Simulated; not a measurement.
# Ca2S2O8, r2SCAN: a self-consistent calculation at fixed positions

Program: an electronic-structure code (development build), plane waves with its own PAW datasets. The cell matches entry 5000040 of the Crystallography Open Database, at 1.037 times its volume per atom.

## Input

Lengths are in Å, energies in eV and positions fractional. Keys for the starting density, mixing and convergence are left out.

```yaml
crystal:
  lattice:
    - [-7.07707629, 0.0, 0.0]
    - [0.0, -3.54106893, 3.15740251]
    - [0.0, 3.54106893, 3.15740251]
  atoms:
    - { symbol: Ca, position: [0.25, 0.346, 0.346] }
    - { symbol: Ca, position: [0.75, 0.654, 0.654] }
    - { symbol: S, position: [0.75, 0.155, 0.155] }
    - { symbol: S, position: [0.25, 0.845, 0.845] }
    - { symbol: O, position: [0.75, 0.844, 0.186] }
    - { symbol: O, position: [0.75, 0.186, 0.844] }
    - { symbol: O, position: [0.25, 0.156, 0.814] }
    - { symbol: O, position: [0.25, 0.814, 0.156] }
    - { symbol: O, position: [0.92, 0.298, 0.298] }
    - { symbol: O, position: [0.58, 0.298, 0.298] }
    - { symbol: O, position: [0.42, 0.702, 0.702] }
    - { symbol: O, position: [0.08, 0.702, 0.702] }
kpoints:
  mp_grid: { grid: [3, 4, 4], shift: [0.0, 0.0, 0.0] }
magnetization:
  spin_polarized: false
scf:
  occupations: { method: fermi_dirac, width: 0.012 }
  lower_state_search: "off"
hamiltonian:
  pseudopotentials: { kind: paw }
  xc: r2scan
basis:
  ecutwfc: 500
```

## Result

- Free energy: -10011.4045 eV per cell, -834.2837 eV per atom (its zero depends on the PAW datasets)
- Energy extrapolated to zero smearing: -10011.4045 eV per cell
- Valence electrons: 80
- k-points at the start of the run: 14
- Spin: not polarised

Electrons near each atom are the smooth valence density's integral over a sphere (radii in Å: Ca 1.40, S 1.32, O 0.95). The spheres may overlap, only waves up to 11 Å⁻¹ are summed, and the values aren't ionic charges.

| Atom | Electrons |
|---|---|
| Ca 1 | 8.38 |
| Ca 2 | 8.38 |
| S 3 | 9.71 |
| S 4 | 9.71 |
| O 5 | 5.94 |
| O 6 | 5.94 |
| O 7 | 5.94 |
| O 8 | 5.94 |
| O 9 | 5.95 |
| O 10 | 5.95 |
| O 11 | 5.95 |
| O 12 | 5.95 |

Long-wave Fourier components of the smooth valence density, as its integral over the cell times exp(-iG·r), in electrons:

| h k l | d, Å | Re | Im |
|---|---|---|---|
| 0 0 1 | 4.713 | -0.27 | 0.00 |
| 0 1 0 | 4.713 | -0.27 | 0.00 |
| 1 0 1 | 3.923 | 4.58 | 0.00 |
| 1 0 -1 | 3.923 | -4.58 | 0.00 |
| 1 1 0 | 3.923 | 4.58 | 0.00 |
| 1 -1 0 | 3.923 | -4.58 | 0.00 |
| 0 1 -1 | 3.541 | 27.2 | 0.00 |
| 2 0 0 | 3.538 | -27.2 | 0.00 |
| 0 1 1 | 3.157 | -2.91 | 0.00 |
| 1 1 1 | 2.883 | 12.4 | 0.00 |
| 1 -1 -1 | 2.883 | -12.4 | 0.00 |
| 2 0 1 | 2.830 | -7.13 | 0.00 |
| 2 0 -1 | 2.830 | -7.13 | 0.00 |
| 2 1 0 | 2.830 | -7.13 | 0.00 |

This state isn't known to be the ground state.
